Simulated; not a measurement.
# Br6Ni2, PBE: a self-consistent calculation at fixed positions

Program: an electronic-structure code (development build), plane waves with its own PAW datasets. The cell is a known structure type with other elements put in, then strained and with its atoms displaced. It was generated, and needn't be a real material.

## Input

Lengths are in Å, energies in eV and positions fractional. Keys for the starting density, mixing and convergence are left out.

```yaml
crystal:
  lattice:
    - [6.360669, 0.000102, -0.019067]
    - [3.180245, -5.587591, 0.006907]
    - [2.07044, 0.018017, -6.177777]
  atoms:
    - { symbol: Br, position: [0.42282, 0.661318, 0.215729] }
    - { symbol: Br, position: [0.928445, 0.647786, 0.764453] }
    - { symbol: Br, position: [0.566302, 0.345525, 0.800681] }
    - { symbol: Br, position: [0.035229, 0.366868, 0.216326] }
    - { symbol: Ni, position: [0.143093, 0.693232, 0.008533] }
    - { symbol: Ni, position: [0.858605, 0.323236, 0.989066] }
    - { symbol: Br, position: [0.23112, 0.024448, 0.760842] }
    - { symbol: Br, position: [0.775108, 0.021145, 0.232036] }
kpoints:
  mp_grid: { grid: [4, 3, 3], shift: [0.0, 0.5, 0.5] }
magnetization:
  spin_polarized: false
scf:
  occupations: { method: fermi_dirac }
  lower_state_search: "off"
hamiltonian:
  pseudopotentials: { kind: paw }
  xc: pbe
basis:
  ecutwfc: 420
```

## Result

- Free energy: -28380.3207 eV per cell, -3547.5401 eV per atom (its zero depends on the PAW datasets)
- Energy extrapolated to zero smearing: -28380.1552 eV per cell
- Valence electrons: 78
- k-points at the start of the run: 19
- Spin: not polarised

Electrons near each atom are the smooth valence density's integral over a sphere (radii in Å: Br 1.40, Ni 1.38). The spheres may overlap, only waves up to 11 Å⁻¹ are summed, and the values aren't ionic charges.

| Atom | Electrons |
|---|---|
| Br 1 | 5.98 |
| Br 2 | 5.99 |
| Br 3 | 5.99 |
| Br 4 | 6.09 |
| Ni 5 | 17.34 |
| Ni 6 | 17.67 |
| Br 7 | 6.01 |
| Br 8 | 6.01 |

Long-wave Fourier components of the smooth valence density, as its integral over the cell times exp(-iG·r), in electrons:

| h k l | d, Å | Re | Im |
|---|---|---|---|
| 0 0 1 | 6.171 | 38.8 | 0.25 |
| 0 1 0 | 5.588 | -14.9 | -0.42 |
| 1 1 0 | 5.307 | 16.4 | -1.59 |
| 1 0 0 | 5.299 | 22.0 | 0.63 |
| 1 0 1 | 4.743 | 19.7 | -0.11 |
| 1 1 1 | 4.731 | 17.0 | -2.87 |
| 0 1 -1 | 4.154 | -15.5 | -0.15 |
| 0 1 1 | 4.130 | -11.1 | -0.16 |
| 1 1 -1 | 3.562 | 12.8 | 0.93 |
| 1 0 -1 | 3.551 | 17.0 | 0.35 |
| 1 2 0 | 3.171 | -26.1 | 2.77 |
| 1 -1 0 | 3.166 | -27.0 | -1.43 |
| 2 1 1 | 3.132 | 25.1 | -2.21 |
| 0 0 2 | 3.086 | 10.8 | -0.05 |

This state isn't known to be the ground state.
